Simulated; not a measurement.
# Ba4As4Zn2, a composed functional: a self-consistent calculation at fixed positions

Program: an electronic-structure code (development build), plane waves with its own PAW datasets. The cell is strained, with displaced atoms. It was generated, and needn't be a real material.

## Input

Lengths are in Å, energies in eV and positions fractional. Keys for the starting density, mixing and convergence are left out.

```yaml
crystal:
  lattice:
    - [0.215834, 0.019983, 6.818666]
    - [6.938326, -3.542981, 3.619891]
    - [6.651084, 3.403871, -3.177762]
  atoms:
    - { symbol: Ba, position: [0.305592, 0.049271, 0.650317] }
    - { symbol: Ba, position: [0.717069, 0.941486, 0.373007] }
    - { symbol: Ba, position: [0.203153, 0.662983, 0.057209] }
    - { symbol: Ba, position: [0.781622, 0.350276, 0.907307] }
    - { symbol: As, position: [0.271639, 0.820952, 0.381023] }
    - { symbol: As, position: [0.691397, 0.225503, 0.57637] }
    - { symbol: As, position: [0.166628, 0.420244, 0.811994] }
    - { symbol: As, position: [0.805743, 0.552964, 0.229315] }
    - { symbol: Zn, position: [0.228916, 0.496931, 0.47825] }
    - { symbol: Zn, position: [0.715656, 0.517879, 0.496431] }
kpoints:
  mp_grid: { grid: [4, 3, 3], shift: [0.5, 0.0, 0.5] }
magnetization:
  spin_polarized: false
scf:
  occupations: { method: fermi_dirac, width: 0.0289 }
  lower_state_search: "off"
hamiltonian:
  pseudopotentials: { kind: paw }
  xc: { exchange: r2scan, correlation: pbe }
basis:
  ecutwfc: 500
```

## Result

- Free energy: -49972.8791 eV per cell, -4997.2879 eV per atom (its zero depends on the PAW datasets)
- Energy extrapolated to zero smearing: -49972.8791 eV per cell
- Valence electrons: 124
- k-points at the start of the run: 18
- Spin: not polarised

Electrons near each atom are the smooth valence density's integral over a sphere (radii in Å: Ba 1.40, As 1.40, Zn 1.40). The spheres may overlap, only waves up to 11 Å⁻¹ are summed, and the values aren't ionic charges.

| Atom | Electrons |
|---|---|
| Ba 1 | 7.33 |
| Ba 2 | 7.33 |
| Ba 3 | 7.37 |
| Ba 4 | 7.39 |
| As 5 | 14.12 |
| As 6 | 14.20 |
| As 7 | 14.05 |
| As 8 | 14.14 |
| Zn 9 | 11.17 |
| Zn 10 | 11.43 |

Long-wave Fourier components of the smooth valence density, as the integral over the cell of the density times exp(-iG·r), in electrons:

| h k l | d, Å | Re | Im |
|---|---|---|---|
| 0 1 1 | 6.783 | 27.6 | 0.44 |
| 0 1 0 | 6.250 | -33.0 | -1.58 |
| 1 1 0 | 6.248 | 3.86 | -3.88 |
| 0 0 1 | 6.145 | -33.1 | -3.49 |
| 1 0 -1 | 5.934 | 3.87 | -5.25 |
| 1 0 0 | 4.886 | 3.35 | 0.44 |
| 1 1 -1 | 4.852 | 0.23 | 4.50 |
| 1 2 0 | 4.064 | 23.0 | 3.24 |
| 1 1 1 | 4.025 | -22.3 | -3.05 |
| 1 -1 -1 | 3.906 | 21.2 | 5.59 |
| 1 2 1 | 3.884 | 5.56 | -0.10 |
| 1 0 -2 | 3.838 | -25.3 | -3.93 |
| 0 2 1 | 3.829 | -15.5 | -4.09 |
| 0 1 2 | 3.757 | -15.1 | -7.15 |

This state isn't known to be the ground state.
